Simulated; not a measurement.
# Cs2MoIr6Na, r2SCAN: a self-consistent calculation at fixed positions

Program: an electronic-structure code (development build), plane waves with its own PAW datasets. The cell is a known structure type with other elements put in, at an estimated volume. It was generated, and needn't be a real material.

## Input

Lengths are in Å, energies in eV and positions fractional. Keys for the starting density, mixing and convergence are left out.

```yaml
crystal:
  lattice:
    - [0.0, 4.753846, 4.753846]
    - [4.753846, 0.0, 4.753846]
    - [4.753846, 4.753846, 0.0]
  atoms:
    - { symbol: Cs, position: [0.75, 0.75, 0.75] }
    - { symbol: Cs, position: [0.25, 0.25, 0.25] }
    - { symbol: Mo, position: [0.5, 0.5, 0.5] }
    - { symbol: Ir, position: [0.26496, 0.73504, 0.73504] }
    - { symbol: Ir, position: [0.73504, 0.26496, 0.73504] }
    - { symbol: Ir, position: [0.73504, 0.26496, 0.26496] }
    - { symbol: Ir, position: [0.26496, 0.73504, 0.26496] }
    - { symbol: Ir, position: [0.73504, 0.73504, 0.26496] }
    - { symbol: Ir, position: [0.26496, 0.26496, 0.73504] }
    - { symbol: Na, position: [0.0, 0.0, 0.0] }
kpoints:
  mp_grid: { grid: [4, 4, 4], shift: [0.0, 0.0, 0.0] }
magnetization:
  spin_polarized: false
scf:
  occupations: { method: fermi_dirac, width: 0.0218 }
  lower_state_search: "off"
hamiltonian:
  pseudopotentials: { kind: paw }
  xc: r2scan
basis:
  ecutwfc: 500
```

## Result

- Free energy: -89501.4977 eV per cell, -8950.1498 eV per atom (its zero depends on the PAW datasets)
- Energy extrapolated to zero smearing: -89501.4937 eV per cell
- Valence electrons: 143
- k-points at the start of the run: 8
- Spin: not polarised

Electrons near each atom are the smooth valence density's integral over a sphere (radii in Å: Cs 1.40, Mo 1.40, Ir 1.40, Na 1.40). The spheres may overlap, only waves up to 11 Å⁻¹ are summed, and the values aren't ionic charges.

| Atom | Electrons |
|---|---|
| Cs 1 | 6.78 |
| Cs 2 | 6.78 |
| Mo 3 | 14.60 |
| Ir 4 | 15.98 |
| Ir 5 | 15.98 |
| Ir 6 | 15.98 |
| Ir 7 | 15.98 |
| Ir 8 | 15.98 |
| Ir 9 | 15.98 |
| Na 10 | 9.12 |

Long-wave Fourier components of the smooth valence density, as its integral over the cell times exp(-iG·r), in electrons:

| h k l | d, Å | Re | Im |
|---|---|---|---|
| 0 0 1 | 5.489 | -11.6 | 0.00 |
| 0 1 0 | 5.489 | -11.6 | 0.00 |
| 1 0 0 | 5.489 | -11.6 | 0.00 |
| 1 1 1 | 5.489 | -11.6 | 0.00 |
| 0 1 1 | 4.754 | 34.8 | 0.00 |
| 1 0 1 | 4.754 | 34.8 | 0.00 |
| 1 1 0 | 4.754 | 34.8 | 0.00 |
| 0 1 -1 | 3.361 | 1.56 | 0.00 |
| 1 0 -1 | 3.361 | 1.56 | 0.00 |
| 1 1 2 | 3.361 | 1.56 | 0.00 |
| 1 2 1 | 3.361 | 1.56 | 0.00 |
| 1 -1 0 | 3.361 | 1.56 | 0.00 |
| 2 1 1 | 3.361 | 1.56 | 0.00 |
| 0 1 2 | 2.867 | 0.96 | 0.00 |

This state isn't known to be the ground state.
